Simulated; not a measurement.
# CdHgNa2S4, PBE: a self-consistent calculation at fixed positions

Program: an electronic-structure code (development build), plane waves with its own PAW datasets. The cell is a known structure type with other elements put in, then strained and with its atoms displaced. It was generated, and needn't be a real material.

## Input

Lengths are in Å, energies in eV and positions fractional. Keys for the starting density, mixing and convergence are left out.

```yaml
crystal:
  lattice:
    - [4.766749, 4.823988, 0.011997]
    - [4.759406, -4.816752, -0.011396]
    - [4.770062, -0.007987, -4.784957]
  atoms:
    - { symbol: Cd, position: [0.995369, 0.989761, 0.494499] }
    - { symbol: Hg, position: [0.220659, 0.742055, 0.003117] }
    - { symbol: Na, position: [0.806285, 0.220008, 0.006541] }
    - { symbol: Na, position: [0.544423, 0.457763, 0.526665] }
    - { symbol: S, position: [0.642748, 0.849649, 0.969631] }
    - { symbol: S, position: [0.149695, 0.415218, 0.02371] }
    - { symbol: S, position: [0.288805, 0.096002, 0.576594] }
    - { symbol: S, position: [0.894759, 0.695541, 0.412268] }
kpoints:
  mp_grid: { grid: [3, 3, 4], shift: [0.5, 0.5, 0.0] }
magnetization:
  spin_polarized: false
scf:
  occupations: { method: fermi_dirac }
  lower_state_search: "off"
hamiltonian:
  pseudopotentials: { kind: paw }
  xc: pbe
basis:
  ecutwfc: 420
```

## Result

- Free energy: -28650.8479 eV per cell, -3581.3560 eV per atom (its zero depends on the PAW datasets)
- Energy extrapolated to zero smearing: -28650.7122 eV per cell
- Valence electrons: 82
- k-points at the start of the run: 19
- Spin: not polarised

Electrons near each atom are the smooth valence density's integral over a sphere (radii in Å: Cd 1.40, Hg 1.40, Na 1.40, S 1.32). The spheres may overlap, only waves up to 11 Å⁻¹ are summed, and the values aren't ionic charges.

| Atom | Electrons |
|---|---|
| Cd 1 | 18.77 |
| Hg 2 | 18.84 |
| Na 3 | 8.17 |
| Na 4 | 8.36 |
| S 5 | 5.13 |
| S 6 | 5.44 |
| S 7 | 5.23 |
| S 8 | 5.33 |

Long-wave Fourier components of the smooth valence density, as its integral over the cell times exp(-iG·r), in electrons:

| h k l | d, Å | Re | Im |
|---|---|---|---|
| 1 0 0 | 5.539 | 18.1 | -8.48 |
| 0 1 1 | 5.539 | -9.70 | 12.1 |
| 1 0 1 | 5.527 | -4.33 | -16.1 |
| 0 1 0 | 5.516 | 11.4 | 11.6 |
| 1 -1 0 | 4.820 | 4.38 | -2.42 |
| 0 0 1 | 4.785 | 0.66 | -0.02 |
| 1 1 1 | 4.763 | -0.10 | 3.42 |
| 1 -1 -1 | 3.404 | -41.5 | 16.1 |
| 2 0 1 | 3.391 | -36.2 | -8.34 |
| 1 -1 1 | 3.388 | -40.7 | 18.4 |
| 0 2 1 | 3.385 | -39.0 | 3.25 |
| 1 1 2 | 3.378 | 29.7 | 0.75 |
| 1 1 0 | 3.373 | 30.2 | 3.98 |
| 2 -1 0 | 2.906 | -1.12 | 11.2 |

This state isn't known to be the ground state.
